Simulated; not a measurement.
# HfMg5La2, a composed functional: a self-consistent calculation at fixed positions

Program: an electronic-structure code (development build), plane waves with its own PAW datasets. The cell is a crystal's, with a point defect. It was generated, and needn't be a real material.

## Input

Lengths are in Å, energies in eV and positions fractional. Keys for the starting density, mixing and convergence are left out.

```yaml
crystal:
  lattice:
    - [-3.809, 7.935102, 3.797625]
    - [3.764708, -0.043124, 3.83958]
    - [3.768498, 3.970757, -0.046914]
  atoms:
    - { symbol: Hf, position: [0.261584, 0.743096, 0.458748] }
    - { symbol: Mg, position: [0.767247, 0.247867, 0.499853] }
    - { symbol: La, position: [0.995385, 0.000401, 0.010574] }
    - { symbol: La, position: [0.501573, 0.4783, 0.98194] }
    - { symbol: Mg, position: [0.126343, 0.359243, 0.224679] }
    - { symbol: Mg, position: [0.623804, 0.865996, 0.239891] }
    - { symbol: Mg, position: [0.385906, 0.128793, 0.764763] }
    - { symbol: Mg, position: [0.875439, 0.576193, 0.788756] }
kpoints:
  mp_grid: { grid: [2, 4, 4], shift: [0.5, 0.5, 0.0] }
magnetization:
  spin_polarized: false
scf:
  occupations: { method: fermi_dirac }
  lower_state_search: "off"
hamiltonian:
  pseudopotentials: { kind: paw }
  xc:
    exchange: { pbe: { weight: 1.0, kappa: 1.072, mu: 0.1906 } }
    correlation: lda
basis:
  ecutwfc: 420
```

## Result

- Free energy: -38014.0242 eV per cell, -4751.7530 eV per atom (its zero depends on the PAW datasets)
- Energy extrapolated to zero smearing: -38013.8896 eV per cell
- Valence electrons: 98
- k-points at the start of the run: 16
- Spin: not polarised

Electrons near each atom are the smooth valence density's integral over a sphere (radii in Å: Hf 1.40, Mg 1.40, La 1.40). The spheres may overlap, only waves up to 11 Å⁻¹ are summed, and the values aren't ionic charges.

| Atom | Electrons |
|---|---|
| Hf 1 | 23.67 |
| Mg 2 | 8.79 |
| La 3 | 8.24 |
| La 4 | 8.25 |
| Mg 5 | 8.91 |
| Mg 6 | 8.89 |
| Mg 7 | 8.92 |
| Mg 8 | 8.89 |

Long-wave Fourier components of the smooth valence density, as its integral over the cell times exp(-iG·r), in electrons:

| h k l | d, Å | Re | Im |
|---|---|---|---|
| 1 0 0 | 8.915 | -1.31 | -14.4 |
| 1 0 1 | 4.781 | -3.81 | 11.9 |
| 0 1 0 | 4.665 | -2.16 | 9.66 |
| 0 1 1 | 4.564 | 6.86 | -16.3 |
| 0 0 1 | 4.494 | -10.9 | -5.33 |
| 1 -1 0 | 4.487 | -17.7 | 3.07 |
| 2 0 0 | 4.458 | -14.6 | 5.09 |
| 1 1 1 | 4.423 | -20.0 | -2.90 |
| 2 0 1 | 3.979 | 8.27 | 3.14 |
| 1 1 0 | 3.852 | 7.89 | -3.34 |
| 1 -1 -1 | 3.778 | 5.95 | -6.02 |
| 2 -1 0 | 3.568 | 0.98 | 11.2 |
| 2 1 1 | 3.549 | -3.24 | 12.1 |
| 1 0 -1 | 3.526 | 6.93 | 12.1 |

This state isn't known to be the ground state.
